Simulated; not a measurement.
# ZnNiCu2, r2SCAN with spin-orbit coupling: a self-consistent calculation at fixed positions

Program: an electronic-structure code (development build), plane waves with its own PAW datasets. The cell matches entry 2310325 of the Crystallography Open Database, at 1.026 times its volume per atom.

## Input

Lengths are in Å, energies in eV and positions fractional. Keys for the starting density, mixing and convergence are left out.

```yaml
crystal:
  lattice:
    - [3.666763, 0.0, 0.0]
    - [0.0, 3.666763, 0.0]
    - [0.0, 0.0, 3.666763]
  atoms:
    - { symbol: Zn, position: [0.5, 0.5, 0.0] }
    - { symbol: Ni, position: [0.0, 0.0, 0.0], spin: 2, spin_axis: [0.0, 0.0, 1.0] }
    - { symbol: Cu, position: [0.0, 0.5, 0.5], spin: 1, spin_axis: [0.0, 0.0, 1.0] }
    - { symbol: Cu, position: [0.5, 0.0, 0.5], spin: 1, spin_axis: [0.0, 0.0, 1.0] }
kpoints:
  mp_grid: { grid: [5, 5, 5], shift: [0.0, 0.0, 0.0] }
magnetization:
  noncollinear: true
  spin_orbit: true
scf:
  occupations: { method: methfessel_paxton, width: 0.2812 }
hamiltonian:
  pseudopotentials: { kind: paw_fr }
  xc: r2scan
basis:
  ecutwfc: 500
```

## Result

- Free energy: -22426.6349 eV per cell, -5606.6587 eV per atom (its zero depends on the PAW datasets)
- Energy extrapolated to zero smearing: -22426.6350 eV per cell
- Valence electrons: 68
- k-points at the start of the run: 18
- Spin: spinor wavefunctions, with every site's spin moment under 0.01 μB

Electrons near each atom are the smooth valence density's integral over a sphere (radii in Å: Zn 1.40, Ni 1.38, Cu 1.40). The spheres may overlap, only waves up to 11 Å⁻¹ are summed, and the values aren't ionic charges.

| Atom | Electrons |
|---|---|
| Zn 1 | 11.57 |
| Ni 2 | 17.70 |
| Cu 3 | 18.77 |
| Cu 4 | 18.77 |

Long-wave Fourier components of the smooth valence density, as its integral over the cell times exp(-iG·r), in electrons:

| h k l | d, Å | Re | Im |
|---|---|---|---|
| 0 0 1 | 3.667 | -7.40 | 0.00 |
| 0 1 0 | 3.667 | 5.54 | 0.00 |
| 1 0 0 | 3.667 | 5.54 | 0.00 |
| 0 1 1 | 2.593 | 4.86 | 0.00 |
| 0 1 -1 | 2.593 | 4.86 | 0.00 |
| 1 0 1 | 2.593 | 4.86 | 0.00 |
| 1 0 -1 | 2.593 | 4.86 | 0.00 |
| 1 1 0 | 2.593 | -6.75 | 0.00 |
| 1 -1 0 | 2.593 | -6.75 | 0.00 |
| 1 1 1 | 2.117 | 41.4 | 0.00 |
| 1 1 -1 | 2.117 | 41.4 | 0.00 |
| 1 -1 1 | 2.117 | 41.4 | 0.00 |
| 1 -1 -1 | 2.117 | 41.4 | 0.00 |
| 0 0 2 | 1.833 | 36.8 | 0.00 |

This state isn't known to be the ground state.
